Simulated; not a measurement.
# Eu2SbMnO6, r2SCAN: a self-consistent calculation at fixed positions

Program: an electronic-structure code (development build), plane waves with its own PAW datasets. The cell is a known structure type with other elements put in, at an estimated volume. It was generated, and needn't be a real material.

## Input

Lengths are in Å, energies in eV and positions fractional. Keys for the starting density, mixing and convergence are left out.

```yaml
crystal:
  lattice:
    - [0.0, 5.56353, 0.0]
    - [5.56353, 0.0, 0.0]
    - [2.781765, 2.781765, -4.046798]
  atoms:
    - { symbol: Eu, position: [0.258, 0.758, 0.484] }
    - { symbol: Eu, position: [0.758, 0.258, 0.484] }
    - { symbol: Sb, position: [0.001, 0.001, 0.998] }
    - { symbol: Mn, position: [0.496, 0.496, 0.008] }
    - { symbol: O, position: [0.767, 0.767, 0.466] }
    - { symbol: O, position: [0.232, 0.232, 0.536] }
    - { symbol: O, position: [0.263, 0.263, 0.956] }
    - { symbol: O, position: [0.263, 0.781, 0.956] }
    - { symbol: O, position: [0.781, 0.781, 0.956] }
    - { symbol: O, position: [0.781, 0.263, 0.956] }
kpoints:
  mp_grid: { grid: [4, 4, 5], shift: [0.5, 0.5, 0.5] }
magnetization:
  spin_polarized: false
scf:
  occupations: { method: gaussian, width: 0.0146 }
  lower_state_search: standard
hamiltonian:
  pseudopotentials: { kind: paw }
  xc: r2scan
basis:
  ecutwfc: 500
```

## Result

- Free energy: -31365.7841 eV per cell, -3136.5784 eV per atom (its zero depends on the PAW datasets)
- Energy extrapolated to zero smearing: -31365.7819 eV per cell
- Valence electrons: 100
- k-points at the start of the run: 26
- Spin: not polarised

Electrons near each atom are the smooth valence density's integral over a sphere (radii in Å: Eu 1.40, Sb 1.40, Mn 1.40, O 0.95). The spheres may overlap, only waves up to 11 Å⁻¹ are summed, and the values aren't ionic charges.

| Atom | Electrons |
|---|---|
| Eu 1 | 14.57 |
| Eu 2 | 14.57 |
| Sb 3 | 14.81 |
| Mn 4 | 14.69 |
| O 5 | 5.79 |
| O 6 | 5.82 |
| O 7 | 5.80 |
| O 8 | 5.80 |
| O 9 | 5.80 |
| O 10 | 5.80 |

Long-wave Fourier components of the smooth valence density, as its integral over the cell times exp(-iG·r), in electrons:

| h k l | d, Å | Re | Im |
|---|---|---|---|
| 0 1 0 | 4.585 | 1.21 | -0.60 |
| 0 1 1 | 4.585 | 1.20 | 0.59 |
| 1 0 0 | 4.585 | 1.21 | -0.60 |
| 1 0 1 | 4.585 | 1.20 | 0.59 |
| 0 0 1 | 4.047 | 8.77 | 2.92 |
| 1 1 1 | 3.934 | 9.27 | 0.01 |
| 1 -1 0 | 3.934 | 9.27 | 0.00 |
| 1 1 0 | 2.821 | 27.9 | -1.46 |
| 1 1 2 | 2.821 | 27.9 | 1.45 |
| 1 -1 1 | 2.821 | 27.9 | 1.46 |
| 1 -1 -1 | 2.821 | 27.9 | -1.46 |
| 0 2 1 | 2.782 | 27.6 | 0.00 |
| 2 0 1 | 2.782 | 27.6 | 0.00 |
| 0 1 2 | 2.428 | -3.36 | 1.20 |

This state isn't known to be the ground state.
